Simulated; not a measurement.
# ScTl3B, PBE: a self-consistent calculation at fixed positions

Program: an electronic-structure code (development build), plane waves with its own PAW datasets. The cell is disordered. It was generated, and needn't be a real material.

## Input

Lengths are in Å, energies in eV and positions fractional. Keys for the starting density, mixing and convergence are left out.

```yaml
crystal:
  lattice:
    - [5.173653, -0.571115, -1.240175]
    - [-0.827215, 5.331211, -0.017076]
    - [-0.231862, -0.316716, 4.835071]
  atoms:
    - { symbol: Sc, position: [0.197062, 0.937646, 0.62266] }
    - { symbol: Tl, position: [0.743051, 0.283993, 0.52678] }
    - { symbol: Tl, position: [0.735572, 0.774876, 0.924763] }
    - { symbol: Tl, position: [0.235013, 0.571639, 0.112283] }
    - { symbol: B, position: [0.274309, 0.449638, 0.614634] }
kpoints:
  mp_grid: { grid: [4, 4, 4], shift: [0.5, 0.5, 0.0] }
magnetization:
  spin_polarized: false
scf:
  occupations: { method: fermi_dirac }
  lower_state_search: "off"
hamiltonian:
  pseudopotentials: { kind: paw }
  xc: pbe
basis:
  ecutwfc: 420
```

## Result

- Free energy: -36621.7724 eV per cell, -7324.3545 eV per atom (its zero depends on the PAW datasets)
- Energy extrapolated to zero smearing: -36621.7206 eV per cell
- Valence electrons: 53
- k-points at the start of the run: 32
- Spin: not polarised

Electrons near each atom are the smooth valence density's integral over a sphere (radii in Å: Sc 1.40, Tl 1.40, B 1.15). The spheres may overlap, only waves up to 11 Å⁻¹ are summed, and the values aren't ionic charges.

| Atom | Electrons |
|---|---|
| Sc 1 | 9.33 |
| Tl 2 | 11.26 |
| Tl 3 | 11.33 |
| Tl 4 | 11.34 |
| B 5 | 2.38 |

Long-wave Fourier components of the smooth valence density, as its integral over the cell times exp(-iG·r), in electrons:

| h k l | d, Å | Re | Im |
|---|---|---|---|
| 0 1 0 | 5.169 | -3.95 | 7.15 |
| 1 0 0 | 4.945 | 2.03 | -0.31 |
| 0 0 1 | 4.626 | -1.20 | 6.97 |
| 1 -1 0 | 4.211 | -4.27 | 1.72 |
| 1 0 -1 | 4.023 | 3.67 | -1.49 |
| 0 1 -1 | 3.711 | -4.77 | 7.95 |
| 1 -1 -1 | 3.355 | 3.19 | 7.49 |
| 0 1 1 | 3.232 | -7.30 | 22.7 |
| 1 1 0 | 3.159 | 6.48 | 2.71 |
| 1 1 -1 | 3.021 | -20.4 | 9.74 |
| 1 0 1 | 2.969 | -4.65 | -0.06 |
| 1 -1 1 | 2.918 | 16.1 | 15.2 |
| 1 -2 0 | 2.611 | 6.79 | -19.2 |
| 0 2 0 | 2.585 | -2.71 | 3.99 |

This state isn't known to be the ground state.
